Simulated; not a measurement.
# Si4Ta4Pt4, r2SCAN: a self-consistent calculation at fixed positions

Program: an electronic-structure code (development build), plane waves with its own PAW datasets. The cell is a known structure type with other elements put in, then strained and with its atoms displaced. It was generated, and needn't be a real material.

## Input

Lengths are in Å, energies in eV and positions fractional. Keys for the starting density, mixing and convergence are left out.

```yaml
crystal:
  lattice:
    - [6.59894, -0.017672, 0.003105]
    - [-0.010402, 3.904047, 0.016968]
    - [0.00356, 0.033049, 7.652372]
  atoms:
    - { symbol: Si, position: [0.781184, 0.267837, 0.638108] }
    - { symbol: Si, position: [0.717412, 0.73742, 0.141399] }
    - { symbol: Si, position: [0.277977, 0.234823, 0.865433] }
    - { symbol: Si, position: [0.217105, 0.76275, 0.362655] }
    - { symbol: Ta, position: [0.008033, 0.243377, 0.171924] }
    - { symbol: Ta, position: [0.465968, 0.76492, 0.679863] }
    - { symbol: Ta, position: [0.508628, 0.241925, 0.323968] }
    - { symbol: Ta, position: [0.954556, 0.756129, 0.83104] }
    - { symbol: Pt, position: [0.151318, 0.25483, 0.566404] }
    - { symbol: Pt, position: [0.349905, 0.774878, 0.059268] }
    - { symbol: Pt, position: [0.65501, 0.233299, 0.933368] }
    - { symbol: Pt, position: [0.854226, 0.758684, 0.444171] }
kpoints:
  mp_grid: { grid: [3, 5, 3], shift: [0.0, 0.0, 0.0] }
magnetization:
  spin_polarized: false
scf:
  occupations: { method: fermi_dirac, width: 0.1345 }
  lower_state_search: "off"
hamiltonian:
  pseudopotentials: { kind: paw }
  xc: r2scan
basis:
  ecutwfc: 500
```

## Result

- Free energy: -92488.0700 eV per cell, -7707.3392 eV per atom (its zero depends on the PAW datasets)
- Energy extrapolated to zero smearing: -92487.8733 eV per cell
- Valence electrons: 140
- k-points at the start of the run: 23
- Spin: not polarised

Electrons near each atom are the smooth valence density's integral over a sphere (radii in Å: Si 1.40, Ta 1.40, Pt 1.40). The spheres may overlap, only waves up to 11 Å⁻¹ are summed, and the values aren't ionic charges.

| Atom | Electrons |
|---|---|
| Si 1 | 3.86 |
| Si 2 | 3.80 |
| Si 3 | 3.84 |
| Si 4 | 3.80 |
| Ta 5 | 10.96 |
| Ta 6 | 10.97 |
| Ta 7 | 10.96 |
| Ta 8 | 11.00 |
| Pt 9 | 17.24 |
| Pt 10 | 17.25 |
| Pt 11 | 17.28 |
| Pt 12 | 17.23 |

Long-wave Fourier components of the smooth valence density, as its integral over the cell times exp(-iG·r), in electrons:

| h k l | d, Å | Re | Im |
|---|---|---|---|
| 0 0 1 | 7.652 | 0.82 | 1.67 |
| 1 0 0 | 6.599 | 0.53 | 0.76 |
| 1 0 1 | 5.000 | -16.4 | 1.60 |
| 1 0 -1 | 4.995 | -14.6 | 1.85 |
| 0 1 0 | 3.904 | 5.68 | -0.13 |
| 0 0 2 | 3.826 | 16.8 | 0.05 |
| 0 1 1 | 3.490 | -1.28 | -0.21 |
| 0 1 -1 | 3.465 | 6.33 | 0.40 |
| 1 -1 0 | 3.368 | -1.79 | -0.21 |
| 1 1 0 | 3.352 | -2.43 | -0.34 |
| 1 0 2 | 3.311 | -23.4 | -1.13 |
| 1 0 -2 | 3.309 | 27.0 | 1.02 |
| 2 0 0 | 3.299 | 7.02 | 5.90 |
| 1 -1 -1 | 3.091 | -28.4 | -0.06 |

This state isn't known to be the ground state.
